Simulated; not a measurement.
# Se4Sb4I4, PBE with spin-orbit coupling: a self-consistent calculation at fixed positions

Program: an electronic-structure code (development build), plane waves with its own PAW datasets. The cell is a known structure type with other elements put in, then strained and with its atoms displaced. It was generated, and needn't be a real material.

## Input

Lengths are in Å, energies in eV and positions fractional. Keys for the starting density, mixing and convergence are left out.

```yaml
crystal:
  lattice:
    - [8.251186, -0.063271, -0.026415]
    - [-0.075269, 10.089631, 0.036317]
    - [-0.012943, 0.014958, 4.200849]
  atoms:
    - { symbol: Se, position: [0.846775, 0.066708, 0.287727] }
    - { symbol: Se, position: [0.169712, 0.929408, 0.774641] }
    - { symbol: Se, position: [0.333579, 0.44619, 0.255329] }
    - { symbol: Se, position: [0.662838, 0.562547, 0.745115] }
    - { symbol: Sb, position: [0.126727, 0.135551, 0.245186] }
    - { symbol: Sb, position: [0.901194, 0.869281, 0.760595] }
    - { symbol: Sb, position: [0.643052, 0.377771, 0.278143] }
    - { symbol: Sb, position: [0.379597, 0.609521, 0.740652] }
    - { symbol: I, position: [0.520601, 0.819601, 0.273333] }
    - { symbol: I, position: [0.474176, 0.160604, 0.730121] }
    - { symbol: I, position: [0.012776, 0.685463, 0.267987] }
    - { symbol: I, position: [0.970466, 0.347024, 0.745984] }
kpoints:
  mp_grid: { grid: [2, 2, 4], shift: [0.5, 0.5, 0.0] }
magnetization:
  noncollinear: true
  spin_orbit: true
scf:
  occupations: { method: fermi_dirac }
hamiltonian:
  pseudopotentials: { kind: paw_fr }
  xc: pbe
basis:
  ecutwfc: 420
```

## Result

- Free energy: -77889.6593 eV per cell, -6490.8049 eV per atom (its zero depends on the PAW datasets)
- Energy extrapolated to zero smearing: -77889.6563 eV per cell
- Valence electrons: 192
- k-points at the start of the run: 8
- Spin: spinor wavefunctions, with every site's spin moment under 0.01 μB

Electrons near each atom are the smooth valence density's integral over a sphere (radii in Å: Se 1.40, Sb 1.40, I 1.40). The spheres may overlap, only waves up to 11 Å⁻¹ are summed, and the values aren't ionic charges.

| Atom | Electrons |
|---|---|
| Se 1 | 15.08 |
| Se 2 | 15.17 |
| Se 3 | 15.05 |
| Se 4 | 15.11 |
| Sb 5 | 12.95 |
| Sb 6 | 13.13 |
| Sb 7 | 12.89 |
| Sb 8 | 13.11 |
| I 9 | 15.08 |
| I 10 | 15.05 |
| I 11 | 15.09 |
| I 12 | 15.07 |

Long-wave Fourier components of the smooth valence density, as its integral over the cell times exp(-iG·r), in electrons:

| h k l | d, Å | Re | Im |
|---|---|---|---|
| 0 1 0 | 10.089 | -3.01 | 2.56 |
| 1 0 0 | 8.250 | 2.65 | -0.37 |
| 1 -1 0 | 6.434 | 24.4 | -3.44 |
| 1 1 0 | 6.340 | 26.7 | -2.75 |
| 0 2 0 | 5.044 | 9.28 | 0.73 |
| 1 -2 0 | 4.333 | 1.09 | -8.53 |
| 1 2 0 | 4.275 | -8.63 | 4.82 |
| 0 0 1 | 4.201 | -8.58 | 0.46 |
| 2 0 0 | 4.125 | 26.2 | 4.02 |
| 0 1 1 | 3.888 | -4.84 | 0.84 |
| 0 1 -1 | 3.868 | 7.72 | 2.84 |
| 2 -1 0 | 3.839 | 4.65 | -6.69 |
| 2 1 0 | 3.798 | 4.20 | 5.27 |
| 1 0 -1 | 3.753 | 2.32 | -3.46 |

This state isn't known to be the ground state.
